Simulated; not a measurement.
# TiPt3, a composed functional: a self-consistent calculation at fixed positions

Program: an electronic-structure code (development build), plane waves with its own PAW datasets. The cell matches entry 1539263 of the Crystallography Open Database, at 0.990 times its volume per atom.

## Input

Lengths are in Å, energies in eV and positions fractional. Keys for the starting density, mixing and convergence are left out.

```yaml
crystal:
  lattice:
    - [3.88366889, 0.0, 0.0]
    - [0.0, 3.88366889, 0.0]
    - [0.0, 0.0, 3.88366889]
  atoms:
    - { symbol: Ti, position: [0.0, 0.0, 0.0], spin: 1.0 }
    - { symbol: Pt, position: [0.0, 0.5, 0.5] }
    - { symbol: Pt, position: [0.5, 0.0, 0.5] }
    - { symbol: Pt, position: [0.5, 0.5, 0.0] }
kpoints:
  mp_grid: { grid: [5, 5, 5], shift: [0, 0, 0] }
magnetization:
  spin_polarized: true
scf:
  occupations: { method: fermi_dirac }
hamiltonian:
  pseudopotentials: { kind: paw }
  xc: { preset: r2scan0, exx: 0.328 }
basis:
  ecutwfc: 500
```

## Result

- Free energy: -40102.8577 eV per cell, -10025.7144 eV per atom (its zero depends on the PAW datasets)
- Energy extrapolated to zero smearing: -40102.8545 eV per cell
- Valence electrons: 66
- k-points at the start of the run: 10
- Spin: collinear, with every site's spin moment under 0.01 μB

Electrons near each atom are the smooth valence density's integral over a sphere (radii in Å: Ti 1.40, Pt 1.40). The spheres may overlap, only waves up to 11 Å⁻¹ are summed, and the values aren't ionic charges.

| Atom | Electrons |
|---|---|
| Ti 1 | 10.88 |
| Pt 2 | 17.30 |
| Pt 3 | 17.30 |
| Pt 4 | 17.30 |

Long-wave Fourier components of the smooth valence density, as its integral over the cell times exp(-iG·r), in electrons:

| h k l | d, Å | Re | Im |
|---|---|---|---|
| 0 0 1 | 3.884 | -4.70 | 0.00 |
| 0 1 0 | 3.884 | -4.70 | 0.00 |
| 1 0 0 | 3.884 | -4.70 | 0.00 |
| 0 1 1 | 2.746 | -3.39 | 0.00 |
| 0 1 -1 | 2.746 | -3.39 | 0.00 |
| 1 0 1 | 2.746 | -3.39 | 0.00 |
| 1 0 -1 | 2.746 | -3.39 | 0.00 |
| 1 1 0 | 2.746 | -3.39 | 0.00 |
| 1 -1 0 | 2.746 | -3.39 | 0.00 |
| 1 1 1 | 2.242 | 28.3 | 0.00 |
| 1 1 -1 | 2.242 | 28.3 | 0.00 |
| 1 -1 1 | 2.242 | 28.3 | 0.00 |
| 1 -1 -1 | 2.242 | 28.3 | 0.00 |
| 0 0 2 | 1.942 | 22.6 | 0.00 |

This state isn't known to be the ground state.
